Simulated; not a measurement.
# As4Nd2Ni4, PBE: a self-consistent calculation at fixed positions

Program: an electronic-structure code (development build), plane waves with its own PAW datasets. The cell is strained, with displaced atoms. It was generated, and needn't be a real material.

## Input

Lengths are in Å, energies in eV and positions fractional. Keys for the starting density, mixing and convergence are left out.

```yaml
crystal:
  lattice:
    - [4.069256, -0.015828, 0.053346]
    - [-0.015828, 4.03792, -0.068642]
    - [0.129972, -0.167238, 10.177955]
  atoms:
    - { symbol: As, position: [0.769396, 0.245332, 0.54046] }
    - { symbol: As, position: [0.202396, 0.724156, 0.501834] }
    - { symbol: As, position: [0.282912, 0.22529, 0.89317] }
    - { symbol: As, position: [0.750416, 0.800726, 0.124147] }
    - { symbol: Nd, position: [0.246751, 0.257583, 0.271177] }
    - { symbol: Nd, position: [0.694717, 0.701903, 0.774008] }
    - { symbol: Ni, position: [0.718947, 0.190279, 0.99389] }
    - { symbol: Ni, position: [0.231177, 0.820367, 0.988054] }
    - { symbol: Ni, position: [0.202938, 0.225656, 0.610658] }
    - { symbol: Ni, position: [0.78726, 0.806513, 0.355357] }
kpoints:
  mp_grid: { grid: [5, 5, 2], shift: [0.5, 0.0, 0.0] }
magnetization:
  spin_polarized: false
scf:
  occupations: { method: fermi_dirac }
  lower_state_search: "off"
hamiltonian:
  pseudopotentials: { kind: paw }
  xc: pbe
basis:
  ecutwfc: 420
```

## Result

- Free energy: -57445.9793 eV per cell, -5744.5979 eV per atom (its zero depends on the PAW datasets)
- Energy extrapolated to zero smearing: -57445.3682 eV per cell
- Valence electrons: 160
- k-points at the start of the run: 26
- Spin: not polarised

Electrons near each atom are the smooth valence density's integral over a sphere (radii in Å: As 1.40, Nd 1.40, Ni 1.38). The spheres may overlap, only waves up to 11 Å⁻¹ are summed, and the values aren't ionic charges.

| Atom | Electrons |
|---|---|
| As 1 | 14.80 |
| As 2 | 14.38 |
| As 3 | 15.10 |
| As 4 | 14.49 |
| Nd 5 | 11.55 |
| Nd 6 | 11.62 |
| Ni 7 | 18.35 |
| Ni 8 | 18.40 |
| Ni 9 | 18.53 |
| Ni 10 | 17.83 |

Long-wave Fourier components of the smooth valence density, as its integral over the cell times exp(-iG·r), in electrons:

| h k l | d, Å | Re | Im |
|---|---|---|---|
| 0 0 1 | 10.171 | 4.20 | 1.97 |
| 0 0 2 | 5.085 | 38.2 | 2.48 |
| 1 0 0 | 4.068 | 6.50 | 0.24 |
| 0 1 0 | 4.036 | 20.7 | -2.19 |
| 1 0 1 | 3.811 | 3.75 | -0.55 |
| 0 1 -1 | 3.795 | -9.21 | 8.75 |
| 1 0 -1 | 3.744 | -31.1 | 7.52 |
| 0 1 1 | 3.709 | 33.4 | -2.11 |
| 0 0 3 | 3.390 | 17.4 | 21.7 |
| 1 0 2 | 3.217 | 4.50 | -12.9 |
| 0 1 -2 | 3.214 | 24.0 | -8.31 |
| 1 0 -2 | 3.138 | 4.93 | -4.13 |
| 0 1 2 | 3.111 | -0.83 | -5.41 |
| 1 -1 0 | 2.876 | 13.4 | -0.81 |

This state isn't known to be the ground state.
